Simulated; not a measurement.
# H8Br8, PBE: a self-consistent calculation at fixed positions

Program: an electronic-structure code (development build), plane waves with its own PAW datasets. The cell is a known structure type with other elements put in, at an estimated volume. It was generated, and needn't be a real material.

## Input

Lengths are in Å, energies in eV and positions fractional. Keys for the starting density, mixing and convergence are left out.

```yaml
crystal:
  lattice:
    - [-3.745055, 5.466757, 4.049408]
    - [4.391688, -5.466757, 4.049408]
    - [3.745055, 5.466757, -4.049408]
  atoms:
    - { symbol: H, position: [0.2321, 0.4986, 0.9265] }
    - { symbol: H, position: [0.4279, 0.0014, 0.2335] }
    - { symbol: H, position: [0.7679, 0.5014, 0.0735] }
    - { symbol: H, position: [0.5721, 0.9986, 0.7665] }
    - { symbol: H, position: [0.4376, 0.5198, 0.2794] }
    - { symbol: H, position: [0.7596, 0.9802, 0.4178] }
    - { symbol: H, position: [0.5624, 0.4802, 0.7206] }
    - { symbol: H, position: [0.2404, 0.0198, 0.5822] }
    - { symbol: Br, position: [0.2282, 0.4942, 0.7334] }
    - { symbol: Br, position: [0.2392, 0.0058, 0.234] }
    - { symbol: Br, position: [0.7718, 0.5058, 0.2666] }
    - { symbol: Br, position: [0.7608, 0.9942, 0.766] }
    - { symbol: Br, position: [0.2494, 0.5256, 0.2796] }
    - { symbol: Br, position: [0.754, 0.9744, 0.2238] }
    - { symbol: Br, position: [0.7506, 0.4744, 0.7204] }
    - { symbol: Br, position: [0.246, 0.0256, 0.7762] }
kpoints:
  mp_grid: { grid: [3, 3, 3], shift: [0.0, 0.5, 0.0] }
magnetization:
  spin_polarized: false
scf:
  occupations: { method: gaussian, width: 0.1204 }
  lower_state_search: "off"
hamiltonian:
  pseudopotentials: { kind: paw }
  xc: pbe
basis:
  ecutwfc: 420
```

## Result

- Free energy: -22395.8941 eV per cell, -1399.7434 eV per atom (its zero depends on the PAW datasets)
- Energy extrapolated to zero smearing: -22395.8941 eV per cell
- Valence electrons: 64
- k-points at the start of the run: 10
- Spin: not polarised

Electrons near each atom are the smooth valence density's integral over a sphere (radii in Å: H 0.66, Br 1.40). The spheres may overlap, only waves up to 11 Å⁻¹ are summed, and the values aren't ionic charges.

| Atom | Electrons |
|---|---|
| H 1 | 0.65 |
| H 2 | 0.65 |
| H 3 | 0.65 |
| H 4 | 0.65 |
| H 5 | 0.64 |
| H 6 | 0.64 |
| H 7 | 0.64 |
| H 8 | 0.64 |
| Br 9 | 6.14 |
| Br 10 | 6.14 |
| Br 11 | 6.14 |
| Br 12 | 6.14 |
| Br 13 | 6.14 |
| Br 14 | 6.14 |
| Br 15 | 6.14 |
| Br 16 | 6.14 |

Long-wave Fourier components of the smooth valence density, as its integral over the cell times exp(-iG·r), in electrons:

| h k l | d, Å | Re | Im |
|---|---|---|---|
| 0 0 1 | 6.514 | -0.37 | 0.00 |
| 1 -1 0 | 6.514 | 0.37 | 0.00 |
| 0 1 -1 | 6.508 | -0.12 | 0.00 |
| 1 0 0 | 6.508 | -0.12 | 0.00 |
| 1 -1 1 | 5.467 | -0.22 | 0.00 |
| 1 -1 -1 | 4.056 | 0.21 | 0.00 |
| 1 1 -1 | 4.049 | -0.30 | 0.00 |
| 1 0 1 | 4.033 | 0.32 | 0.00 |
| 1 -2 1 | 4.033 | -0.32 | 0.00 |
| 0 1 -2 | 3.883 | 0.04 | 0.00 |
| 2 -1 0 | 3.883 | -0.04 | 0.00 |
| 0 1 1 | 3.545 | 4.52 | 0.00 |
| 1 -2 0 | 3.545 | 4.52 | 0.00 |
| 1 1 0 | 3.542 | -0.99 | 0.00 |

This state isn't known to be the ground state.
